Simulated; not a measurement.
# Hg4Br4Ag4S4, r2SCAN: a self-consistent calculation at fixed positions

Program: an electronic-structure code (development build), plane waves with its own PAW datasets. The cell matches entry 1509152 of the Crystallography Open Database, at 0.975 times its volume per atom.

## Input

Lengths are in Å, energies in eV and positions fractional. Keys for the starting density, mixing and convergence are left out.

```yaml
crystal:
  lattice:
    - [9.565257, 0.0, 0.0]
    - [0.0, 4.621027, 0.0]
    - [0.0, 0.0, 9.345161]
  atoms:
    - { symbol: Hg, position: [0.25, 0.5, 0.76843] }
    - { symbol: Hg, position: [0.75, 0.5, 0.23157] }
    - { symbol: Br, position: [0.25, 0.0, 0.984] }
    - { symbol: Br, position: [0.75, 0.0, 0.016] }
    - { symbol: Br, position: [0.25, 0.0, 0.4843] }
    - { symbol: Br, position: [0.75, 0.0, 0.5157] }
    - { symbol: Ag, position: [0.0768, 0.0, 0.2061] }
    - { symbol: Ag, position: [0.4232, 0.0, 0.2061] }
    - { symbol: Ag, position: [0.5768, 0.0, 0.7939] }
    - { symbol: Ag, position: [0.9232, 0.0, 0.7939] }
    - { symbol: S, position: [0.0058, 0.5, 0.7497] }
    - { symbol: S, position: [0.4942, 0.5, 0.7497] }
    - { symbol: S, position: [0.5058, 0.5, 0.2503] }
    - { symbol: S, position: [0.9942, 0.5, 0.2503] }
    - { symbol: Hg, position: [0.0, 0.5, 0.5] }
    - { symbol: Hg, position: [0.5, 0.5, 0.5] }
kpoints:
  mp_grid: { grid: [2, 4, 2], shift: [0.5, 0.5, 0.5] }
magnetization:
  spin_polarized: false
scf:
  occupations: { method: cold, width: 0.0251 }
  lower_state_search: "off"
hamiltonian:
  pseudopotentials: { kind: paw }
  xc: r2scan
basis:
  ecutwfc: 500
```

## Result

- Free energy: -100527.7262 eV per cell, -6282.9829 eV per atom (its zero depends on the PAW datasets)
- Energy extrapolated to zero smearing: -100527.7262 eV per cell
- Valence electrons: 208
- k-points at the start of the run: 2
- Spin: not polarised

Electrons near each atom are the smooth valence density's integral over a sphere (radii in Å: Hg 1.40, Br 1.40, Ag 1.40, S 1.32). The spheres may overlap, only waves up to 11 Å⁻¹ are summed, and the values aren't ionic charges.

| Atom | Electrons |
|---|---|
| Hg 1 | 18.67 |
| Hg 2 | 18.67 |
| Br 3 | 6.13 |
| Br 4 | 6.13 |
| Br 5 | 6.06 |
| Br 6 | 6.06 |
| Ag 7 | 18.03 |
| Ag 8 | 18.03 |
| Ag 9 | 18.03 |
| Ag 10 | 18.03 |
| S 11 | 5.52 |
| S 12 | 5.52 |
| S 13 | 5.52 |
| S 14 | 5.52 |
| Hg 15 | 18.67 |
| Hg 16 | 18.67 |

Long-wave Fourier components of the smooth valence density, as the integral over the cell of the density times exp(-iG·r), in electrons:

| h k l | d, Å | Re | Im |
|---|---|---|---|
| 0 0 1 | 9.345 | -13.7 | 0.00 |
| 1 0 1 | 6.684 | 5.43 | 0.00 |
| 1 0 -1 | 6.684 | -5.43 | 0.00 |
| 2 0 0 | 4.783 | 33.6 | 0.00 |
| 0 0 2 | 4.673 | -50.7 | 0.00 |
| 0 1 0 | 4.621 | 1.50 | 0.00 |
| 2 0 1 | 4.258 | -25.1 | 0.00 |
| 2 0 -1 | 4.258 | -25.1 | 0.00 |
| 1 0 2 | 4.198 | -4.20 | 0.00 |
| 1 0 -2 | 4.198 | 4.20 | 0.00 |
| 0 1 1 | 4.142 | 43.5 | 0.00 |
| 0 1 -1 | 4.142 | 43.5 | 0.00 |
| 1 1 1 | 3.801 | -55.6 | 0.00 |
| 1 1 -1 | 3.801 | 55.6 | 0.00 |

This state isn't known to be the ground state.
